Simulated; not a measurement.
# Ba2In4Ir2, PBE: a self-consistent calculation at fixed positions

Program: an electronic-structure code (development build), plane waves with its own PAW datasets. The cell matches entry 7222797 of the Crystallography Open Database, at 0.997 times its volume per atom.

## Input

Lengths are in Å, energies in eV and positions fractional. Keys for the starting density, mixing and convergence are left out.

```yaml
crystal:
  lattice:
    - [4.428214, 0.0, 0.0]
    - [2.214107, -5.750285, 0.0]
    - [0.0, 0.0, -8.051298]
  atoms:
    - { symbol: Ba, position: [0.05421, 0.89158, 0.75] }
    - { symbol: Ba, position: [0.94579, 0.10842, 0.25] }
    - { symbol: In, position: [0.33619, 0.32762, 0.94503] }
    - { symbol: In, position: [0.66381, 0.67238, 0.44503] }
    - { symbol: In, position: [0.66381, 0.67238, 0.05497] }
    - { symbol: In, position: [0.33619, 0.32762, 0.55497] }
    - { symbol: Ir, position: [0.78136, 0.43728, 0.75] }
    - { symbol: Ir, position: [0.21864, 0.56272, 0.25] }
kpoints:
  mp_grid: { grid: [4, 3, 3], shift: [0.5, 0.5, 0.5] }
magnetization:
  spin_polarized: false
scf:
  occupations: { method: gaussian, width: 0.0106 }
  lower_state_search: "off"
hamiltonian:
  pseudopotentials: { kind: paw }
  xc: pbe
basis:
  ecutwfc: 420
```

## Result

- Free energy: -58164.0463 eV per cell, -7270.5058 eV per atom (its zero depends on the PAW datasets)
- Energy extrapolated to zero smearing: -58164.0460 eV per cell
- Valence electrons: 106
- k-points at the start of the run: 12
- Spin: not polarised

Electrons near each atom are the smooth valence density's integral over a sphere (radii in Å: Ba 1.40, In 1.40, Ir 1.40). The spheres may overlap, only waves up to 11 Å⁻¹ are summed, and the values aren't ionic charges.

| Atom | Electrons |
|---|---|
| Ba 1 | 7.42 |
| Ba 2 | 7.42 |
| In 3 | 11.56 |
| In 4 | 11.56 |
| In 5 | 11.56 |
| In 6 | 11.56 |
| Ir 7 | 15.97 |
| Ir 8 | 15.97 |

Long-wave Fourier components of the smooth valence density, as its integral over the cell times exp(-iG·r), in electrons:

| h k l | d, Å | Re | Im |
|---|---|---|---|
| 0 1 0 | 5.750 | -36.6 | 0.00 |
| 0 1 1 | 4.679 | 14.8 | 0.00 |
| 0 1 -1 | 4.679 | -14.8 | 0.00 |
| 1 0 0 | 4.133 | -4.45 | 0.00 |
| 1 1 0 | 4.133 | -4.44 | 0.00 |
| 0 0 2 | 4.026 | -6.90 | 0.00 |
| 1 0 1 | 3.676 | -9.92 | 0.00 |
| 1 0 -1 | 3.676 | 9.92 | 0.00 |
| 1 1 1 | 3.676 | 9.93 | 0.00 |
| 1 1 -1 | 3.676 | -9.93 | 0.00 |
| 0 1 2 | 3.298 | 2.19 | 0.00 |
| 0 1 -2 | 3.298 | 2.19 | 0.00 |
| 1 2 0 | 2.898 | 21.7 | 0.00 |
| 1 -1 0 | 2.898 | 21.8 | 0.00 |

This state isn't known to be the ground state.
